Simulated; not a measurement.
# Er4Sn2S10, PBE: a self-consistent calculation at fixed positions

Program: an electronic-structure code (development build), plane waves with its own PAW datasets. The cell is a known structure type with other elements put in, then strained and with its atoms displaced. It was generated, and needn't be a real material.

## Input

Lengths are in Å, energies in eV and positions fractional. Keys for the starting density, mixing and convergence are left out.

```yaml
crystal:
  lattice:
    - [7.469636, 0.061161, -0.073577]
    - [0.087716, 10.852141, 0.103657]
    - [-0.037131, 0.036475, 3.759309]
  atoms:
    - { symbol: Er, position: [0.402127, 0.166752, 0.509386] }
    - { symbol: Er, position: [0.543708, 0.808466, 0.48318] }
    - { symbol: Er, position: [0.922399, 0.320369, 0.510667] }
    - { symbol: Er, position: [0.067776, 0.657991, 0.505531] }
    - { symbol: Sn, position: [0.981562, 0.001619, 0.997273] }
    - { symbol: Sn, position: [0.508993, 0.500413, 0.995818] }
    - { symbol: S, position: [0.821237, 0.068753, 0.475326] }
    - { symbol: S, position: [0.191805, 0.927979, 0.524581] }
    - { symbol: S, position: [0.342039, 0.417638, 0.511288] }
    - { symbol: S, position: [0.68507, 0.57604, 0.509379] }
    - { symbol: S, position: [0.165447, 0.206676, 0.985963] }
    - { symbol: S, position: [0.843823, 0.804415, 0.989176] }
    - { symbol: S, position: [0.658601, 0.303978, 0.01855] }
    - { symbol: S, position: [0.347219, 0.703103, 0.985362] }
    - { symbol: S, position: [0.503705, 0.985858, 0.989843] }
    - { symbol: S, position: [0.021143, 0.492852, 0.992672] }
kpoints:
  mp_grid: { grid: [3, 2, 5], shift: [0.0, 0.0, 0.0] }
magnetization:
  spin_polarized: false
scf:
  occupations: { method: fermi_dirac }
  lower_state_search: "off"
hamiltonian:
  pseudopotentials: { kind: paw }
  xc: pbe
basis:
  ecutwfc: 420
```

## Result

- Free energy: -69430.8783 eV per cell, -4339.4299 eV per atom (its zero depends on the PAW datasets)
- Energy extrapolated to zero smearing: -69429.7429 eV per cell
- Valence electrons: 176
- k-points at the start of the run: 16
- Spin: not polarised

Electrons near each atom are the smooth valence density's integral over a sphere (radii in Å: Er 1.40, Sn 1.40, S 1.32). The spheres may overlap, only waves up to 11 Å⁻¹ are summed, and the values aren't ionic charges.

| Atom | Electrons |
|---|---|
| Er 1 | 20.03 |
| Er 2 | 20.08 |
| Er 3 | 20.00 |
| Er 4 | 19.99 |
| Sn 5 | 12.54 |
| Sn 6 | 12.58 |
| S 7 | 5.54 |
| S 8 | 5.36 |
| S 9 | 5.47 |
| S 10 | 5.50 |
| S 11 | 5.48 |
| S 12 | 5.42 |
| S 13 | 5.48 |
| S 14 | 5.50 |
| S 15 | 5.34 |
| S 16 | 5.41 |

Long-wave Fourier components of the smooth valence density, as its integral over the cell times exp(-iG·r), in electrons:

| h k l | d, Å | Re | Im |
|---|---|---|---|
| 0 1 0 | 10.850 | -2.28 | 0.04 |
| 1 0 0 | 7.468 | -0.91 | -3.28 |
| 1 1 0 | 6.200 | -7.07 | -7.20 |
| 1 -1 0 | 6.104 | -6.74 | 2.61 |
| 0 2 0 | 5.425 | -15.0 | -4.13 |
| 1 2 0 | 4.424 | -17.7 | -1.12 |
| 1 -2 0 | 4.355 | 24.7 | 4.10 |
| 0 0 1 | 3.758 | -39.3 | 2.67 |
| 2 0 0 | 3.734 | 50.7 | 9.51 |
| 0 3 0 | 3.616 | 2.19 | -0.26 |
| 0 1 1 | 3.573 | 3.55 | -0.97 |
| 2 1 0 | 3.549 | 32.7 | 18.5 |
| 0 1 -1 | 3.530 | -0.21 | 1.28 |
| 2 -1 0 | 3.513 | -38.8 | 0.59 |

This state isn't known to be the ground state.
